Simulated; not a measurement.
# Si2Sn2, PBE0: a self-consistent calculation at fixed positions

Program: an electronic-structure code (development build), plane waves with its own PAW datasets. The cell is a known structure type with other elements put in, then strained and with its atoms displaced. It was generated, and needn't be a real material.

## Input

Lengths are in Å, energies in eV and positions fractional. Keys for the starting density, mixing and convergence are left out.

```yaml
crystal:
  lattice:
    - [4.601608, 0.024979, -0.048509]
    - [0.024979, 4.575195, 0.059582]
    - [-0.041516, 0.050992, 3.934347]
  atoms:
    - { symbol: Si, position: [0.517331, 0.470835, 0.081059] }
    - { symbol: Sn, position: [0.975149, 0.544892, 0.508663] }
    - { symbol: Sn, position: [0.475138, 0.000864, 0.524465] }
    - { symbol: Si, position: [0.986119, 0.025327, 0.009913] }
kpoints:
  mp_grid: { grid: [3, 3, 3], shift: [0, 0, 0] }
magnetization:
  spin_polarized: false
scf:
  occupations: { method: fermi_dirac }
hamiltonian:
  pseudopotentials: { kind: paw }
  xc: pbe0
basis:
  ecutwfc: 420
```

## Result

The hybrid ran on the mesh above. Its free energy and density were then corrected to a 4×4×5 mesh, by adding the change that a PBE run showed between the two meshes.

- Free energy: -13325.6925 eV per cell, -3331.4231 eV per atom (its zero depends on the PAW datasets)
- Valence electrons: 36
- k-points at the start of the run: 14
- Spin: not polarised

Electrons near each atom are the smooth valence density's integral over a sphere (radii in Å: Si 1.40, Sn 1.40). The spheres may overlap, only waves up to 11 Å⁻¹ are summed, and the values aren't ionic charges.

| Atom | Electrons |
|---|---|
| Si 1 | 3.07 |
| Sn 2 | 12.22 |
| Sn 3 | 12.21 |
| Si 4 | 3.01 |

Long-wave Fourier components of the smooth valence density, as its integral over the cell times exp(-iG·r), in electrons:

| h k l | d, Å | Re | Im |
|---|---|---|---|
| 1 0 0 | 4.601 | 0.00 | 0.45 |
| 0 1 0 | 4.574 | 0.42 | 2.14 |
| 0 0 1 | 3.933 | -16.1 | 1.03 |
| 1 1 0 | 3.262 | -14.6 | -0.21 |
| 1 -1 0 | 3.225 | -13.9 | -5.12 |
| 1 0 -1 | 3.021 | -0.15 | 0.52 |
| 0 1 1 | 3.021 | -0.33 | -1.28 |
| 1 0 1 | 2.958 | 0.23 | -0.20 |
| 0 1 -1 | 2.944 | 0.10 | -3.67 |
| 1 -1 -1 | 2.536 | 13.6 | 5.68 |
| 1 1 1 | 2.515 | 14.5 | -1.52 |
| 1 1 -1 | 2.506 | 14.2 | 1.82 |
| 1 -1 1 | 2.454 | 13.5 | 2.32 |
| 2 0 0 | 2.300 | 12.4 | 3.80 |

This state isn't known to be the ground state.
